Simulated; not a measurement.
# Hg2Tm2Cs2Se6, PBE: a self-consistent calculation at fixed positions

Program: an electronic-structure code (development build), plane waves with its own PAW datasets. The cell is a known structure type with other elements put in, then strained and with its atoms displaced. It was generated, and needn't be a real material.

## Input

Lengths are in Å, energies in eV and positions fractional. Keys for the starting density, mixing and convergence are left out.

```yaml
crystal:
  lattice:
    - [4.334841, -0.01054, 0.005091]
    - [2.186257, -7.561178, 0.00243]
    - [-0.013195, -0.000167, -11.169778]
  atoms:
    - { symbol: Hg, position: [0.43891, 0.094283, 0.754586] }
    - { symbol: Hg, position: [0.539211, 0.900768, 0.245208] }
    - { symbol: Tm, position: [0.007448, 0.01315, 0.99962] }
    - { symbol: Tm, position: [0.997885, 0.987242, 0.506006] }
    - { symbol: Cs, position: [0.728421, 0.510764, 0.75403] }
    - { symbol: Cs, position: [0.259287, 0.479191, 0.239014] }
    - { symbol: Se, position: [0.387985, 0.255041, 0.949149] }
    - { symbol: Se, position: [0.640909, 0.734173, 0.436822] }
    - { symbol: Se, position: [0.617666, 0.74717, 0.05321] }
    - { symbol: Se, position: [0.385527, 0.252648, 0.554749] }
    - { symbol: Se, position: [0.059746, 0.863469, 0.751213] }
    - { symbol: Se, position: [0.938625, 0.130227, 0.251545] }
kpoints:
  mp_grid: { grid: [4, 3, 2], shift: [0.0, 0.5, 0.5] }
magnetization:
  spin_polarized: false
scf:
  occupations: { method: fermi_dirac }
  lower_state_search: "off"
hamiltonian:
  pseudopotentials: { kind: paw }
  xc: pbe
basis:
  ecutwfc: 420
```

## Result

- Free energy: -97618.4067 eV per cell, -8134.8672 eV per atom (its zero depends on the PAW datasets)
- Energy extrapolated to zero smearing: -97617.9512 eV per cell
- Valence electrons: 200
- k-points at the start of the run: 12
- Spin: not polarised

Electrons near each atom are the smooth valence density's integral over a sphere (radii in Å: Hg 1.40, Tm 1.40, Cs 1.40, Se 1.40). The spheres may overlap, only waves up to 11 Å⁻¹ are summed, and the values aren't ionic charges.

| Atom | Electrons |
|---|---|
| Hg 1 | 18.69 |
| Hg 2 | 18.74 |
| Tm 3 | 20.74 |
| Tm 4 | 20.71 |
| Cs 5 | 6.72 |
| Cs 6 | 6.73 |
| Se 7 | 15.06 |
| Se 8 | 15.05 |
| Se 9 | 15.07 |
| Se 10 | 15.00 |
| Se 11 | 15.01 |
| Se 12 | 15.00 |

Long-wave Fourier components of the smooth valence density, as its integral over the cell times exp(-iG·r), in electrons:

| h k l | d, Å | Re | Im |
|---|---|---|---|
| 0 0 1 | 11.170 | 2.35 | -0.09 |
| 0 1 0 | 7.556 | 75.3 | 0.29 |
| 0 1 1 | 6.258 | 18.1 | -1.80 |
| 0 1 -1 | 6.258 | -15.9 | -3.95 |
| 0 0 2 | 5.585 | 8.34 | -0.74 |
| 0 1 2 | 4.491 | 1.75 | -3.21 |
| 0 1 -2 | 4.491 | 2.98 | -0.21 |
| 1 1 0 | 4.172 | -3.97 | -1.41 |
| 1 0 0 | 4.161 | -6.91 | -0.70 |
| 1 1 -1 | 3.911 | 23.3 | -5.49 |
| 1 1 1 | 3.906 | -24.0 | -2.84 |
| 1 0 -1 | 3.902 | -24.0 | -3.29 |
| 1 0 1 | 3.897 | 18.9 | -1.38 |
| 0 2 0 | 3.778 | 1.39 | -1.04 |

This state isn't known to be the ground state.
